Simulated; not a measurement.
# Rb2Cd2Se2, PBE: a self-consistent calculation at fixed positions

Program: an electronic-structure code (development build), plane waves with its own PAW datasets. The cell is a known structure type with other elements put in, then strained and with its atoms displaced. It was generated, and needn't be a real material.

## Input

Lengths are in Å, energies in eV and positions fractional. Keys for the starting density, mixing and convergence are left out.

```yaml
crystal:
  lattice:
    - [4.786183, 0.148144, 0.034515]
    - [0.148144, 5.080717, 0.082055]
    - [0.055558, 0.132081, 7.919327]
  atoms:
    - { symbol: Rb, position: [0.963418, 0.525801, 0.645954] }
    - { symbol: Rb, position: [0.505107, 0.006965, 0.356297] }
    - { symbol: Cd, position: [0.984094, 0.00246, 6.7e-05] }
    - { symbol: Cd, position: [0.501025, 0.463187, 0.988322] }
    - { symbol: Se, position: [0.04876, 0.487109, 0.226064] }
    - { symbol: Se, position: [0.522677, 0.968973, 0.784707] }
kpoints:
  mp_grid: { grid: [4, 4, 3], shift: [0.0, 0.5, 0.0] }
magnetization:
  spin_polarized: false
scf:
  occupations: { method: methfessel_paxton, width: 0.0168 }
  lower_state_search: "off"
hamiltonian:
  pseudopotentials: { kind: paw }
  xc: pbe
basis:
  ecutwfc: 420
```

## Result

- Free energy: -33984.6358 eV per cell, -5664.1060 eV per atom (its zero depends on the PAW datasets)
- Energy extrapolated to zero smearing: -33984.6358 eV per cell
- Valence electrons: 90
- k-points at the start of the run: 24
- Spin: not polarised

Electrons near each atom are the smooth valence density's integral over a sphere (radii in Å: Rb 1.40, Cd 1.40, Se 1.40). The spheres may overlap, only waves up to 11 Å⁻¹ are summed, and the values aren't ionic charges.

| Atom | Electrons |
|---|---|
| Rb 1 | 7.48 |
| Rb 2 | 7.48 |
| Cd 3 | 18.63 |
| Cd 4 | 18.63 |
| Se 5 | 14.90 |
| Se 6 | 14.92 |

Long-wave Fourier components of the smooth valence density, as its integral over the cell times exp(-iG·r), in electrons:

| h k l | d, Å | Re | Im |
|---|---|---|---|
| 0 0 1 | 7.916 | 33.4 | 1.23 |
| 0 1 0 | 5.072 | 0.29 | -1.86 |
| 1 0 0 | 4.779 | -0.74 | 1.25 |
| 0 1 1 | 4.334 | -3.06 | 11.2 |
| 0 1 -1 | 4.209 | 5.37 | -19.1 |
| 1 0 1 | 4.115 | -7.37 | -16.4 |
| 1 0 -1 | 4.069 | 5.74 | 17.6 |
| 0 0 2 | 3.958 | 4.61 | 3.93 |
| 1 1 0 | 3.587 | -4.59 | 6.69 |
| 1 -1 0 | 3.379 | -2.69 | 4.69 |
| 1 1 1 | 3.308 | 33.2 | 5.42 |
| 1 1 -1 | 3.228 | 25.9 | 3.68 |
| 0 1 2 | 3.170 | 1.51 | 9.87 |
| 1 -1 -1 | 3.122 | 26.4 | -0.37 |

This state isn't known to be the ground state.
